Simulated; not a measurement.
# SeCs2Cl6, r2SCAN: a self-consistent calculation at fixed positions

Program: an electronic-structure code (development build), plane waves with its own PAW datasets. The cell is strained, with displaced atoms. It was generated, and needn't be a real material. It carries a charge of -2 e.

## Input

Lengths are in Å, energies in eV and positions fractional. Keys for the starting density, mixing and convergence are left out.

```yaml
crystal:
  lattice:
    - [-0.100135, 5.330151, 5.253864]
    - [4.804862, 0.005518, 5.14821]
    - [4.804379, 5.224015, 0.006001]
  atoms:
    - { symbol: Se, position: [0.004838, 0.992163, 0.000333] }
    - { symbol: Cs, position: [0.2596, 0.237555, 0.255978] }
    - { symbol: Cs, position: [0.762072, 0.744288, 0.759631] }
    - { symbol: Cl, position: [0.769948, 0.22205, 0.240135] }
    - { symbol: Cl, position: [0.232813, 0.769056, 0.226435] }
    - { symbol: Cl, position: [0.23238, 0.773794, 0.749806] }
    - { symbol: Cl, position: [0.760048, 0.217045, 0.784655] }
    - { symbol: Cl, position: [0.240802, 0.220712, 0.775002] }
    - { symbol: Cl, position: [0.760158, 0.775924, 0.242368] }
kpoints:
  mp_grid: { grid: [3, 3, 3], shift: [0.5, 0.0, 0.5] }
magnetization:
  spin_polarized: false
scf:
  occupations: { method: fermi_dirac }
  lower_state_search: "off"
hamiltonian:
  pseudopotentials: { kind: paw }
  xc: r2scan
total_charge: -2
basis:
  ecutwfc: 500
```

## Result

- Free energy: -23350.4086 eV per cell, -2594.4898 eV per atom (its zero depends on the PAW datasets)
- Energy extrapolated to zero smearing: -23350.3353 eV per cell
- Valence electrons: 78
- k-points at the start of the run: 14
- Spin: not polarised

Electrons near each atom are the smooth valence density's integral over a sphere (radii in Å: Se 1.40, Cs 1.40, Cl 1.28). The spheres may overlap, only waves up to 11 Å⁻¹ are summed, and the values aren't ionic charges.

| Atom | Electrons |
|---|---|
| Se 1 | 15.40 |
| Cs 2 | 6.73 |
| Cs 3 | 6.73 |
| Cl 4 | 6.32 |
| Cl 5 | 6.33 |
| Cl 6 | 6.32 |
| Cl 7 | 6.32 |
| Cl 8 | 6.32 |
| Cl 9 | 6.32 |

Long-wave Fourier components of the smooth valence density, as the integral over the cell of the density times exp(-iG·r), in electrons:

| h k l | d, Å | Re | Im |
|---|---|---|---|
| 1 0 0 | 6.007 | 17.3 | -0.42 |
| 0 0 1 | 5.848 | 17.9 | -0.15 |
| 1 1 1 | 5.847 | 17.2 | 0.28 |
| 0 1 0 | 5.847 | 20.2 | 0.82 |
| 1 0 1 | 5.273 | 13.6 | 0.72 |
| 1 1 0 | 5.196 | 13.5 | 1.12 |
| 0 1 1 | 4.853 | 13.6 | -0.32 |
| 2 1 1 | 3.741 | 11.7 | -1.02 |
| 0 1 -1 | 3.663 | 11.9 | 0.08 |
| 1 -1 0 | 3.606 | 11.8 | -1.74 |
| 1 0 -1 | 3.582 | 11.5 | -0.11 |
| 1 1 2 | 3.537 | 11.5 | -2.12 |
| 1 2 1 | 3.513 | 11.7 | 1.29 |
| 2 0 1 | 3.192 | 10.1 | -0.67 |

This state isn't known to be the ground state.
